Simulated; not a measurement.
# PtI, r2SCAN0: a self-consistent calculation at fixed positions

Program: an electronic-structure code (development build), plane waves with its own PAW datasets. The cell is a known structure type with other elements put in, at an estimated volume. It was generated, and needn't be a real material.

## Input

Lengths are in Å, energies in eV and positions fractional. Keys for the starting density, mixing and convergence are left out.

```yaml
crystal:
  lattice:
    - [0.0, 3.08939, 3.08939]
    - [3.08939, 0.0, 3.08939]
    - [3.08939, 3.08939, 0.0]
  atoms:
    - { symbol: Pt, position: [0.0, 0.0, 0.0] }
    - { symbol: I, position: [0.5, 0.5, 0.5] }
kpoints:
  mp_grid: { grid: [3, 3, 3], shift: [0, 0, 0] }
magnetization:
  spin_polarized: false
scf:
  occupations: { method: fermi_dirac }
hamiltonian:
  pseudopotentials: { kind: paw }
  xc: r2scan0
basis:
  ecutwfc: 500
```

## Result

The hybrid ran on the mesh above. Its free energy and density were then corrected to a 5×5×5 mesh, by adding the change that an r2SCAN run showed between the two meshes.

- Free energy: -20059.7937 eV per cell, -10029.8969 eV per atom (its zero depends on the PAW datasets)
- Valence electrons: 35
- k-points at the start of the run: 4
- Spin: not polarised

Electrons near each atom are the smooth valence density's integral over a sphere (radii in Å: Pt 1.40, I 1.40). The spheres may overlap, only waves up to 11 Å⁻¹ are summed, and the values aren't ionic charges.

| Atom | Electrons |
|---|---|
| Pt 1 | 16.67 |
| I 2 | 14.90 |

Long-wave Fourier components of the smooth valence density, as its integral over the cell times exp(-iG·r), in electrons:

| h k l | d, Å | Re | Im |
|---|---|---|---|
| 0 0 1 | 3.567 | 1.08 | 0.00 |
| 0 1 0 | 3.567 | 1.08 | 0.00 |
| 1 0 0 | 3.567 | 1.08 | 0.00 |
| 1 1 1 | 3.567 | 1.08 | 0.00 |
| 0 1 1 | 3.089 | 21.5 | 0.00 |
| 1 0 1 | 3.089 | 21.5 | 0.00 |
| 1 1 0 | 3.089 | 21.5 | 0.00 |
| 1 -1 0 | 2.184 | 14.7 | 0.00 |
| 0 1 -1 | 2.184 | 14.7 | 0.00 |
| 1 0 -1 | 2.184 | 14.7 | 0.00 |
| 1 2 1 | 2.184 | 14.7 | 0.00 |
| 2 1 1 | 2.184 | 14.7 | 0.00 |
| 1 1 2 | 2.184 | 14.7 | 0.00 |
| 0 1 2 | 1.863 | -0.20 | 0.00 |

This state isn't known to be the ground state.
